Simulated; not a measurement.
# Au4Y6, PBE: a self-consistent calculation at fixed positions

Program: an electronic-structure code (development build), plane waves with its own PAW datasets. The cell is strained, with displaced atoms. It was generated, and needn't be a real material.

## Input

Lengths are in Å, energies in eV and positions fractional. Keys for the starting density, mixing and convergence are left out.

```yaml
crystal:
  lattice:
    - [8.371199, -0.285364, 0.101952]
    - [-0.285364, 8.401701, -0.062649]
    - [0.049426, -0.030372, 3.943253]
  atoms:
    - { symbol: Au, position: [0.612195, 0.111424, 0.945303] }
    - { symbol: Au, position: [0.902214, 0.653114, 0.978267] }
    - { symbol: Au, position: [0.368333, 0.881879, 0.07977] }
    - { symbol: Au, position: [0.096348, 0.394846, 0.967137] }
    - { symbol: "Y", position: [0.0121, 0.995543, 0.019056] }
    - { symbol: "Y", position: [0.513881, 0.484039, 0.056769] }
    - { symbol: "Y", position: [0.129361, 0.655951, 0.48088] }
    - { symbol: "Y", position: [0.336743, 0.17344, 0.47618] }
    - { symbol: "Y", position: [0.836506, 0.344119, 0.527182] }
    - { symbol: "Y", position: [0.64075, 0.837613, 0.481226] }
kpoints:
  mp_grid: { grid: [2, 2, 5], shift: [0.5, 0.5, 0.5] }
magnetization:
  spin_polarized: false
scf:
  occupations: { method: fermi_dirac }
  lower_state_search: "off"
hamiltonian:
  pseudopotentials: { kind: paw }
  xc: pbe
basis:
  ecutwfc: 420
```

## Result

- Free energy: -75694.8733 eV per cell, -7569.4873 eV per atom (its zero depends on the PAW datasets)
- Energy extrapolated to zero smearing: -75694.6691 eV per cell
- Valence electrons: 142
- k-points at the start of the run: 10
- Spin: not polarised

Electrons near each atom are the smooth valence density's integral over a sphere (radii in Å: Au 1.40, Y 1.40). The spheres may overlap, only waves up to 11 Å⁻¹ are summed, and the values aren't ionic charges.

| Atom | Electrons |
|---|---|
| Au 1 | 17.87 |
| Au 2 | 17.97 |
| Au 3 | 17.88 |
| Au 4 | 17.90 |
| Y 5 | 8.77 |
| Y 6 | 8.77 |
| Y 7 | 8.93 |
| Y 8 | 8.79 |
| Y 9 | 8.80 |
| Y 10 | 8.78 |

Long-wave Fourier components of the smooth valence density, as its integral over the cell times exp(-iG·r), in electrons:

| h k l | d, Å | Re | Im |
|---|---|---|---|
| 0 1 0 | 8.386 | 1.28 | 3.21 |
| 1 0 0 | 8.355 | 4.10 | -0.87 |
| 1 -1 0 | 6.130 | -31.1 | -5.84 |
| 1 1 0 | 5.728 | -29.2 | 4.20 |
| 0 2 0 | 4.193 | 3.58 | 2.96 |
| 2 0 0 | 4.177 | 16.8 | -3.64 |
| 0 0 1 | 3.942 | 40.1 | -1.76 |
| 1 -2 0 | 3.854 | -18.3 | -2.01 |
| 2 -1 0 | 3.845 | 10.3 | 0.44 |
| 1 2 0 | 3.650 | 12.5 | -4.72 |
| 2 1 0 | 3.642 | -21.7 | 4.24 |
| 1 0 1 | 3.599 | -4.68 | 6.60 |
| 0 1 -1 | 3.587 | -7.09 | 6.55 |
| 0 1 1 | 3.549 | 10.2 | -1.70 |

This state isn't known to be the ground state.
